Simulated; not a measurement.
# GaMn3N, PBEsol: a self-consistent calculation at fixed positions

Program: an electronic-structure code (development build), plane waves with its own PAW datasets. The cell is strained, with displaced atoms. It was generated, and needn't be a real material.

## Input

Lengths are in Å, energies in eV and positions fractional. Keys for the starting density, mixing and convergence are left out.

```yaml
crystal:
  lattice:
    - [3.940965, -0.019026, 0.031886]
    - [-0.019026, 3.983906, 0.080091]
    - [0.031886, 0.080091, 4.098428]
  atoms:
    - { symbol: Ga, position: [0.98809, 0.042569, 0.968809] }
    - { symbol: Mn, position: [0.962525, 0.47525, 0.5546], spin: 4.5, spin_axis: [1.0, 0.0, 0.0] }
    - { symbol: Mn, position: [0.509784, 0.982464, 0.511488], spin: 4.5, spin_axis: [-0.5, 0.86602, 0.0] }
    - { symbol: Mn, position: [0.514742, 0.549934, 0.065449], spin: 4.5, spin_axis: [-0.49999, -0.86603, 0.0] }
    - { symbol: "N", position: [0.485014, 0.488967, 0.473076] }
kpoints:
  mp_grid: { grid: [5, 5, 5], shift: [0.0, 0.0, 0.5] }
magnetization:
  noncollinear: true
  spin_orbit: false
scf:
  occupations: { method: cold, width: 0.0312 }
hamiltonian:
  pseudopotentials: { kind: paw }
  xc: pbesol
basis:
  ecutwfc: 420
```

## Result

- Free energy: -15728.1228 eV per cell, -3145.6246 eV per atom (its zero depends on the PAW datasets)
- Energy extrapolated to zero smearing: -15728.1225 eV per cell
- Valence electrons: 63
- k-points at the start of the run: 63
- Spin: spinor wavefunctions
- Total spin moment of the cell: about (0.0, 0.4, 0.0) μB

Electrons near each atom are the smooth valence density's integral over a sphere (radii in Å: Ga 1.40, Mn 1.40, N 1.02). The spheres may overlap, only waves up to 11 Å⁻¹ are summed, and the values aren't ionic charges. The spin moments are the program's own, under a smooth weight round each atom that overlaps its neighbours', so an atom can show some of a neighbour's spin and they needn't add up to the total.

| Atom | Electrons | Spin moment (x, y, z), μB |
|---|---|---|
| Ga 1 | 12.10 | 0.01, -0.01, 0.00 |
| Mn 2 | 14.82 | 2.32, 0.30, 0.00 |
| Mn 3 | 14.73 | -1.03, 2.21, 0.00 |
| Mn 4 | 15.10 | -1.28, -2.06, 0.00 |
| N 5 | 5.21 | -0.05, -0.08, 0.00 |

Long-wave Fourier components of the smooth valence density, as the integral over the cell of the density times exp(-iG·r), in electrons:

| h k l | d, Å | Re | Im |
|---|---|---|---|
| 0 0 1 | 4.096 | -6.03 | 1.47 |
| 0 1 0 | 3.981 | -5.23 | 0.15 |
| 1 0 0 | 3.940 | -5.75 | 5.08 |
| 0 1 1 | 2.913 | 4.31 | 4.67 |
| 1 0 1 | 2.863 | 2.74 | 7.88 |
| 1 0 -1 | 2.817 | 4.01 | -9.86 |
| 1 -1 0 | 2.815 | 1.34 | 6.14 |
| 0 1 -1 | 2.800 | -0.06 | -2.26 |
| 1 1 0 | 2.787 | 1.66 | -9.39 |
| 1 1 1 | 2.347 | 28.5 | -6.98 |
| 1 -1 -1 | 2.338 | 28.5 | 9.35 |
| 1 -1 1 | 2.302 | 28.9 | -2.50 |
| 1 1 -1 | 2.263 | 27.4 | 3.86 |
| 0 0 2 | 2.048 | 27.2 | -8.17 |

This state isn't known to be the ground state.
